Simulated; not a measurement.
# Bi4Se3, r2SCAN: a self-consistent calculation at fixed positions

Program: an electronic-structure code (development build), plane waves with its own PAW datasets. The cell matches entry 9011943 of the Crystallography Open Database, at 0.978 times its volume per atom.

## Input

Lengths are in Å, energies in eV and positions fractional. Keys for the starting density, mixing and convergence are left out.

```yaml
crystal:
  lattice:
    - [4.238678, 0.0, 0.0]
    - [-2.119339, 3.670805, 0.0]
    - [-2.119339, 1.223598, 13.235527]
  atoms:
    - { symbol: Bi, position: [0.1445, 0.8555, 0.4335] }
    - { symbol: Bi, position: [0.8555, 0.1445, 0.5665] }
    - { symbol: Bi, position: [0.287, 0.713, 0.861] }
    - { symbol: Bi, position: [0.713, 0.287, 0.139] }
    - { symbol: Se, position: [0.417, 0.583, 0.251] }
    - { symbol: Se, position: [0.583, 0.417, 0.749] }
    - { symbol: Se, position: [0.0, 0.0, 0.0] }
kpoints:
  mp_grid: { grid: [5, 5, 2], shift: [0.0, 0.0, 0.5] }
magnetization:
  spin_polarized: false
scf:
  occupations: { method: fermi_dirac }
  lower_state_search: "off"
hamiltonian:
  pseudopotentials: { kind: paw }
  xc: r2scan
basis:
  ecutwfc: 500
```

## Result

- Free energy: -66080.6196 eV per cell, -9440.0885 eV per atom (its zero depends on the PAW datasets)
- Energy extrapolated to zero smearing: -66080.6063 eV per cell
- Valence electrons: 108
- k-points at the start of the run: 15
- Spin: not polarised

Electrons near each atom are the smooth valence density's integral over a sphere (radii in Å: Bi 1.40, Se 1.40). The spheres may overlap, only waves up to 11 Å⁻¹ are summed, and the values aren't ionic charges.

| Atom | Electrons |
|---|---|
| Bi 1 | 12.83 |
| Bi 2 | 12.83 |
| Bi 3 | 12.65 |
| Bi 4 | 12.65 |
| Se 5 | 14.98 |
| Se 6 | 14.98 |
| Se 7 | 15.04 |

Long-wave Fourier components of the smooth valence density, as its integral over the cell times exp(-iG·r), in electrons:

| h k l | d, Å | Re | Im |
|---|---|---|---|
| 0 0 1 | 13.236 | 7.53 | 0.00 |
| 0 0 2 | 6.618 | -1.74 | 0.00 |
| 0 0 3 | 4.412 | -11.6 | 0.00 |
| 0 1 0 | 3.655 | -1.57 | 0.00 |
| 1 0 0 | 3.655 | -1.57 | 0.00 |
| 1 -1 -1 | 3.655 | -1.57 | 0.00 |
| 1 0 -1 | 3.610 | 3.12 | 0.00 |
| 1 -1 0 | 3.610 | 3.12 | 0.00 |
| 0 1 1 | 3.610 | 3.12 | 0.00 |
| 0 1 -1 | 3.443 | -5.11 | 0.00 |
| 1 0 1 | 3.443 | -5.11 | 0.00 |
| 1 -1 -2 | 3.443 | -5.11 | 0.00 |
| 1 0 -2 | 3.332 | 12.7 | 0.00 |
| 1 -1 1 | 3.332 | 12.7 | 0.00 |

This state isn't known to be the ground state.
